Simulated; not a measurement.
# Ge4Rh4Lu4, r2SCAN +U: a self-consistent calculation at fixed positions

Program: an electronic-structure code (development build), plane waves with its own PAW datasets. The cell is a slab in vacuum. It was generated, and needn't be a real material.

## Input

Lengths are in Å, energies in eV and positions fractional. Keys for the starting density, mixing and convergence are left out.

```yaml
crystal:
  lattice:
    - [6.634115, 0.0, 0.0]
    - [-0.014557, -8.418723, 0.0]
    - [0.0, 0.0, 14.388553]
  atoms:
    - { symbol: Ge, position: [0.777524, 0.646883, 0.029005] }
    - { symbol: Ge, position: [0.714442, 0.1422, 0.035025] }
    - { symbol: Ge, position: [0.308648, 0.10016, 0.201907] }
    - { symbol: Ge, position: [0.204226, 0.588287, 0.2092] }
    - { symbol: Rh, position: [0.168966, 0.608456, 0.041255] }
    - { symbol: Rh, position: [0.372715, 0.097799, 0.035676] }
    - { symbol: Rh, position: [0.685532, 0.152732, 0.194244] }
    - { symbol: Rh, position: [0.860186, 0.633116, 0.185532] }
    - { symbol: Lu, position: [0.528541, 0.420953, 0.107925] }
    - { symbol: Lu, position: [0.017836, 0.909169, 0.115769] }
    - { symbol: Lu, position: [0.021037, 0.31245, 0.142682] }
    - { symbol: Lu, position: [0.514525, 0.846696, 0.134783] }
kpoints:
  mp_grid: { grid: [3, 2, 1], shift: [0.0, 0.0, 0.0] }
magnetization:
  spin_polarized: false
scf:
  occupations: { method: fermi_dirac }
  lower_state_search: "off"
hamiltonian:
  pseudopotentials: { kind: paw }
  xc: r2scan
  hubbard:
    projectors: all-electron-ortho-atomic
    sites: [{ species: Rh, l: d, u_eff: 3.13 }]
basis:
  ecutwfc: 500
```

## Result

- Free energy: -101838.0573 eV per cell, -8486.5048 eV per atom (its zero depends on the PAW datasets)
- Energy extrapolated to zero smearing: -101837.9254 eV per cell
- Valence electrons: 224
- k-points at the start of the run: 4
- Spin: not polarised

Electrons near each atom are the smooth valence density's integral over a sphere (radii in Å: Ge 1.40, Rh 1.40, Lu 1.40). The spheres may overlap, only waves up to 11 Å⁻¹ are summed, and the values aren't ionic charges.

| Atom | Electrons |
|---|---|
| Ge 1 | 13.07 |
| Ge 2 | 13.26 |
| Ge 3 | 13.16 |
| Ge 4 | 13.10 |
| Rh 5 | 16.29 |
| Rh 6 | 16.46 |
| Rh 7 | 16.51 |
| Rh 8 | 16.54 |
| Lu 9 | 22.83 |
| Lu 10 | 22.82 |
| Lu 11 | 22.87 |
| Lu 12 | 22.87 |

Eigenvalues of the Hubbard occupation matrices (for one spin):

- Rh 5 4d: 0.81 0.83 0.88 0.88 0.93
- Rh 6 4d: 0.78 0.83 0.88 0.91 0.92
- Rh 7 4d: 0.79 0.84 0.87 0.90 0.91
- Rh 8 4d: 0.82 0.82 0.87 0.88 0.91

Long-wave Fourier components of the smooth valence density, as the integral over the cell of the density times exp(-iG·r), in electrons:

| h k l | d, Å | Re | Im |
|---|---|---|---|
| 0 0 1 | 14.389 | 148 | -140 |
| 0 1 0 | 8.419 | 2.40 | -1.86 |
| 0 1 1 | 7.266 | -0.81 | -0.70 |
| 0 1 -1 | 7.266 | 5.10 | 2.08 |
| 0 0 2 | 7.194 | 6.45 | -150 |
| 1 0 0 | 6.634 | -0.99 | 2.99 |
| 1 0 1 | 6.025 | -3.92 | 1.15 |
| 1 0 -1 | 6.025 | -3.83 | 7.73 |
| 0 1 2 | 5.469 | -0.26 | 1.62 |
| 0 1 -2 | 5.469 | 1.39 | 7.10 |
| 1 -1 0 | 5.215 | -19.1 | -15.2 |
| 1 1 0 | 5.206 | -13.8 | 13.5 |
| 1 -1 1 | 4.903 | -11.3 | -0.92 |
| 1 -1 -1 | 4.903 | -4.73 | -25.8 |

This state isn't known to be the ground state.
